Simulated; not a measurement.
# Se4Pd2O10, a composed functional: a self-consistent calculation at fixed positions

Program: an electronic-structure code (development build), plane waves with its own PAW datasets. The cell is strained, with displaced atoms. It was generated, and needn't be a real material.

## Input

Lengths are in Å, energies in eV and positions fractional. Keys for the starting density, mixing and convergence are left out.

```yaml
crystal:
  lattice:
    - [-0.034517, 5.604905, 0.024681]
    - [6.095629, -2.840382, -0.046129]
    - [2.243424, -0.04423, -6.902235]
  atoms:
    - { symbol: Se, position: [0.453319, 0.721895, 0.328882] }
    - { symbol: Se, position: [0.726229, 0.284248, 0.183318] }
    - { symbol: Se, position: [0.556513, 0.266167, 0.688619] }
    - { symbol: Se, position: [0.279772, 0.716059, 0.826468] }
    - { symbol: Pd, position: [0.992392, 0.009993, 0.503651] }
    - { symbol: Pd, position: [0.00031, 0.997354, 0.998623] }
    - { symbol: O, position: [0.643482, 0.751612, 0.495183] }
    - { symbol: O, position: [0.903233, 0.261858, 0.989239] }
    - { symbol: O, position: [0.369498, 0.256036, 0.49224] }
    - { symbol: O, position: [0.106148, 0.743484, 0.99587] }
    - { symbol: O, position: [0.453972, 0.005474, 0.245477] }
    - { symbol: O, position: [0.566479, 0.007938, 0.735476] }
    - { symbol: O, position: [0.639229, 0.740557, 0.131733] }
    - { symbol: O, position: [0.88493, 0.249817, 0.370197] }
    - { symbol: O, position: [0.34583, 0.237433, 0.879806] }
    - { symbol: O, position: [0.100103, 0.742147, 0.634304] }
kpoints:
  mp_grid: { grid: [4, 3, 3], shift: [0.0, 0.0, 0.0] }
magnetization:
  spin_polarized: false
scf:
  occupations: { method: methfessel_paxton, width: 0.0609 }
  lower_state_search: "off"
hamiltonian:
  pseudopotentials: { kind: paw }
  xc:
    exchange: { pbe: { weight: 1.0, kappa: 1.107, mu: 0.1776 } }
    correlation: pbe
basis:
  ecutwfc: 420
```

## Result

- Free energy: -41318.0343 eV per cell, -2582.3771 eV per atom (its zero depends on the PAW datasets)
- Energy extrapolated to zero smearing: -41318.0343 eV per cell
- Valence electrons: 160
- k-points at the start of the run: 19
- Spin: not polarised

Electrons near each atom are the smooth valence density's integral over a sphere (radii in Å: Se 1.40, Pd 1.40, O 0.95). The spheres may overlap, only waves up to 11 Å⁻¹ are summed, and the values aren't ionic charges.

| Atom | Electrons |
|---|---|
| Se 1 | 16.74 |
| Se 2 | 16.50 |
| Se 3 | 16.46 |
| Se 4 | 16.34 |
| Pd 5 | 17.49 |
| Pd 6 | 17.56 |
| O 7 | 5.88 |
| O 8 | 5.64 |
| O 9 | 5.69 |
| O 10 | 5.77 |
| O 11 | 5.78 |
| O 12 | 5.82 |
| O 13 | 5.72 |
| O 14 | 5.85 |
| O 15 | 5.74 |
| O 16 | 5.69 |

Long-wave Fourier components of the smooth valence density, as its integral over the cell times exp(-iG·r), in electrons:

| h k l | d, Å | Re | Im |
|---|---|---|---|
| 0 0 1 | 6.889 | 0.22 | 0.67 |
| 0 1 0 | 5.770 | 31.7 | -1.33 |
| 0 1 1 | 5.323 | -1.03 | 2.21 |
| 1 -1 0 | 5.059 | -6.75 | 1.97 |
| 1 0 0 | 5.024 | -6.11 | 2.30 |
| 1 -1 -1 | 4.395 | -32.9 | -1.50 |
| 1 0 1 | 4.334 | 35.9 | -1.28 |
| 0 1 -1 | 3.866 | -1.53 | -1.00 |
| 1 0 -1 | 3.831 | -7.62 | -4.02 |
| 1 -1 1 | 3.821 | 7.83 | -4.29 |
| 0 1 2 | 3.478 | 4.97 | 0.26 |
| 0 0 2 | 3.445 | 5.32 | 2.64 |
| 1 -2 -1 | 3.236 | 20.9 | -2.17 |
| 1 1 1 | 3.193 | -22.5 | 0.08 |

This state isn't known to be the ground state.
